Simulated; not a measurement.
# Cs4Si2P4, PBE: a self-consistent calculation at fixed positions

Program: an electronic-structure code (development build), plane waves with its own PAW datasets. The cell is disordered. It was generated, and needn't be a real material.

## Input

Lengths are in Å, energies in eV and positions fractional. Keys for the starting density, mixing and convergence are left out.

```yaml
crystal:
  lattice:
    - [7.26671, -1.061712, 0.308225]
    - [1.059737, 6.567993, -1.558856]
    - [-0.347241, 0.344786, 7.422795]
  atoms:
    - { symbol: Cs, position: [0.840774, 0.387035, 0.100734] }
    - { symbol: Cs, position: [0.524294, 0.171379, 0.478608] }
    - { symbol: Cs, position: [0.219649, 0.666972, 0.471629] }
    - { symbol: Cs, position: [0.718688, 0.714803, 0.70336] }
    - { symbol: Si, position: [0.956482, 0.907452, 0.046347] }
    - { symbol: Si, position: [0.046996, 0.059362, 0.774491] }
    - { symbol: P, position: [0.263597, 0.944127, 0.15604] }
    - { symbol: P, position: [0.371486, 0.062238, 0.883085] }
    - { symbol: P, position: [0.924031, 0.982742, 0.375424] }
    - { symbol: P, position: [0.96794, 0.306704, 0.576644] }
kpoints:
  mp_grid: { grid: [3, 3, 3], shift: [0.0, 0.0, 0.5] }
magnetization:
  spin_polarized: false
scf:
  occupations: { method: fermi_dirac }
  lower_state_search: "off"
hamiltonian:
  pseudopotentials: { kind: paw }
  xc: pbe
basis:
  ecutwfc: 420
```

## Result

- Free energy: -26976.5719 eV per cell, -2697.6572 eV per atom (its zero depends on the PAW datasets)
- Energy extrapolated to zero smearing: -26976.4582 eV per cell
- Valence electrons: 64
- k-points at the start of the run: 14
- Spin: not polarised

Electrons near each atom are the smooth valence density's integral over a sphere (radii in Å: Cs 1.40, Si 1.40, P 1.39). The spheres may overlap, only waves up to 11 Å⁻¹ are summed, and the values aren't ionic charges.

| Atom | Electrons |
|---|---|
| Cs 1 | 6.70 |
| Cs 2 | 6.72 |
| Cs 3 | 6.72 |
| Cs 4 | 6.73 |
| Si 5 | 3.25 |
| Si 6 | 3.11 |
| P 7 | 4.30 |
| P 8 | 4.25 |
| P 9 | 4.35 |
| P 10 | 4.33 |

Long-wave Fourier components of the smooth valence density, as its integral over the cell times exp(-iG·r), in electrons:

| h k l | d, Å | Re | Im |
|---|---|---|---|
| 1 0 0 | 7.350 | 7.77 | 2.51 |
| 0 0 1 | 7.303 | -8.12 | 1.07 |
| 0 1 0 | 6.708 | 9.18 | -0.86 |
| 0 1 -1 | 5.488 | 4.90 | -0.57 |
| 1 0 -1 | 5.207 | 5.90 | 4.72 |
| 1 0 1 | 5.154 | -0.12 | -0.79 |
| 1 1 0 | 4.962 | 1.52 | -4.67 |
| 1 -1 0 | 4.948 | -5.19 | -7.25 |
| 0 1 1 | 4.529 | -0.16 | -1.29 |
| 1 1 -1 | 4.419 | -4.76 | -2.48 |
| 1 -1 1 | 4.376 | 0.50 | 1.85 |
| 1 -1 -1 | 3.864 | 4.10 | -12.3 |
| 1 1 1 | 3.848 | 1.13 | -17.4 |
| 2 0 0 | 3.675 | -1.77 | 5.65 |

This state isn't known to be the ground state.
